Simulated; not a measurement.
# Zn15CdSb16, a composed functional: a self-consistent calculation at fixed positions

Program: an electronic-structure code (development build), plane waves with its own PAW datasets. The cell is a crystal's, with a point defect. It was generated, and needn't be a real material.

## Input

Lengths are in Å, energies in eV and positions fractional. Keys for the starting density, mixing and convergence are left out.

```yaml
crystal:
  lattice:
    - [12.647066, 0.033743, -0.08897]
    - [0.021004, 7.868208, 0.091687]
    - [-0.058057, 0.096117, 8.188592]
  atoms:
    - { symbol: Zn, position: [0.22358, 0.119926, 0.869548] }
    - { symbol: Zn, position: [0.724533, 0.116349, 0.848902] }
    - { symbol: Zn, position: [0.023142, 0.88235, 0.335577] }
    - { symbol: Zn, position: [0.506937, 0.898111, 0.387567] }
    - { symbol: Zn, position: [0.462831, 0.386997, 0.107754] }
    - { symbol: Zn, position: [0.973368, 0.384206, 0.129853] }
    - { symbol: Zn, position: [0.270844, 0.624231, 0.645264] }
    - { symbol: Zn, position: [0.770872, 0.615547, 0.640505] }
    - { symbol: Zn, position: [0.26738, 0.887676, 0.122275] }
    - { symbol: Zn, position: [0.779607, 0.893258, 0.165742] }
    - { symbol: Zn, position: [0.47112, 0.119527, 0.628047] }
    - { symbol: Zn, position: [0.969462, 0.113276, 0.636797] }
    - { symbol: Zn, position: [0.029605, 0.609921, 0.860899] }
    - { symbol: Cd, position: [0.531648, 0.622783, 0.87283] }
    - { symbol: Zn, position: [0.217918, 0.37581, 0.375242] }
    - { symbol: Zn, position: [0.735027, 0.384288, 0.373323] }
    - { symbol: Sb, position: [0.065582, 0.088323, 0.106332] }
    - { symbol: Sb, position: [0.558895, 0.078644, 0.11884] }
    - { symbol: Sb, position: [0.184529, 0.918166, 0.610639] }
    - { symbol: Sb, position: [0.684474, 0.926215, 0.615111] }
    - { symbol: Sb, position: [0.320453, 0.437307, 0.888969] }
    - { symbol: Sb, position: [0.8238, 0.405165, 0.893277] }
    - { symbol: Sb, position: [0.428511, 0.589795, 0.38815] }
    - { symbol: Sb, position: [0.927298, 0.592295, 0.3832] }
    - { symbol: Sb, position: [0.417701, 0.901752, 0.896333] }
    - { symbol: Sb, position: [0.929907, 0.924479, 0.881331] }
    - { symbol: Sb, position: [0.317154, 0.077596, 0.380472] }
    - { symbol: Sb, position: [0.811341, 0.095524, 0.393994] }
    - { symbol: Sb, position: [0.174601, 0.591144, 0.10285] }
    - { symbol: Sb, position: [0.688955, 0.560675, 0.09554] }
    - { symbol: Sb, position: [0.06588, 0.412237, 0.604094] }
    - { symbol: Sb, position: [0.577898, 0.42134, 0.617043] }
kpoints:
  mp_grid: { grid: [2, 3, 3], shift: [0.0, 0.5, 0.0] }
magnetization:
  spin_polarized: false
scf:
  occupations: { method: fermi_dirac }
  lower_state_search: "off"
hamiltonian:
  pseudopotentials: { kind: paw }
  xc: { exchange: { slater: 0.34, rpbe: 0.66 }, correlation: vwn5 }
basis:
  ecutwfc: 420
```

## Result

- Free energy: -161708.7854 eV per cell, -5053.3995 eV per atom (its zero depends on the PAW datasets)
- Energy extrapolated to zero smearing: -161708.7611 eV per cell
- Valence electrons: 440
- k-points at the start of the run: 10
- Spin: not polarised

Electrons near each atom are the smooth valence density's integral over a sphere (radii in Å: Zn 1.40, Cd 1.40, Sb 1.40). The spheres may overlap, only waves up to 11 Å⁻¹ are summed, and the values aren't ionic charges.

| Atom | Electrons |
|---|---|
| Zn 1 | 11.13 |
| Zn 2 | 11.22 |
| Zn 3 | 11.21 |
| Zn 4 | 11.24 |
| Zn 5 | 11.20 |
| Zn 6 | 11.21 |
| Zn 7 | 11.24 |
| Zn 8 | 11.15 |
| Zn 9 | 11.24 |
| Zn 10 | 11.09 |
| Zn 11 | 11.10 |
| Zn 12 | 11.23 |
| Zn 13 | 11.15 |
| Cd 14 | 18.91 |
| Zn 15 | 11.12 |
| Zn 16 | 11.27 |
| Sb 17 | 13.24 |
| Sb 18 | 13.13 |
| Sb 19 | 13.18 |
| Sb 20 | 13.22 |
| Sb 21 | 13.25 |
| Sb 22 | 13.25 |
| Sb 23 | 13.11 |
| Sb 24 | 13.16 |
| Sb 25 | 13.21 |
| Sb 26 | 13.19 |
| Sb 27 | 13.20 |
| Sb 28 | 13.29 |
| Sb 29 | 13.19 |
| Sb 30 | 13.22 |
| Sb 31 | 13.19 |
| Sb 32 | 13.16 |

Long-wave Fourier components of the smooth valence density, as its integral over the cell times exp(-iG·r), in electrons:

| h k l | d, Å | Re | Im |
|---|---|---|---|
| 1 0 0 | 12.646 | -3.72 | 0.07 |
| 0 0 1 | 8.186 | 7.45 | 8.58 |
| 0 1 0 | 7.867 | -4.10 | 3.65 |
| 1 0 -1 | 6.917 | -0.66 | 3.75 |
| 1 0 1 | 6.828 | -5.91 | -13.0 |
| 1 1 0 | 6.696 | 9.59 | -11.2 |
| 1 -1 0 | 6.663 | -2.19 | 3.56 |
| 2 0 0 | 6.323 | 2.05 | 3.66 |
| 0 1 1 | 5.740 | -13.4 | -2.80 |
| 0 1 -1 | 5.607 | -4.92 | 12.6 |
| 1 -1 -1 | 5.238 | 15.6 | -5.18 |
| 1 1 1 | 5.215 | 14.4 | 2.27 |
| 1 1 -1 | 5.152 | 4.61 | -14.1 |
| 1 -1 1 | 5.100 | -0.91 | 5.34 |

This state isn't known to be the ground state.
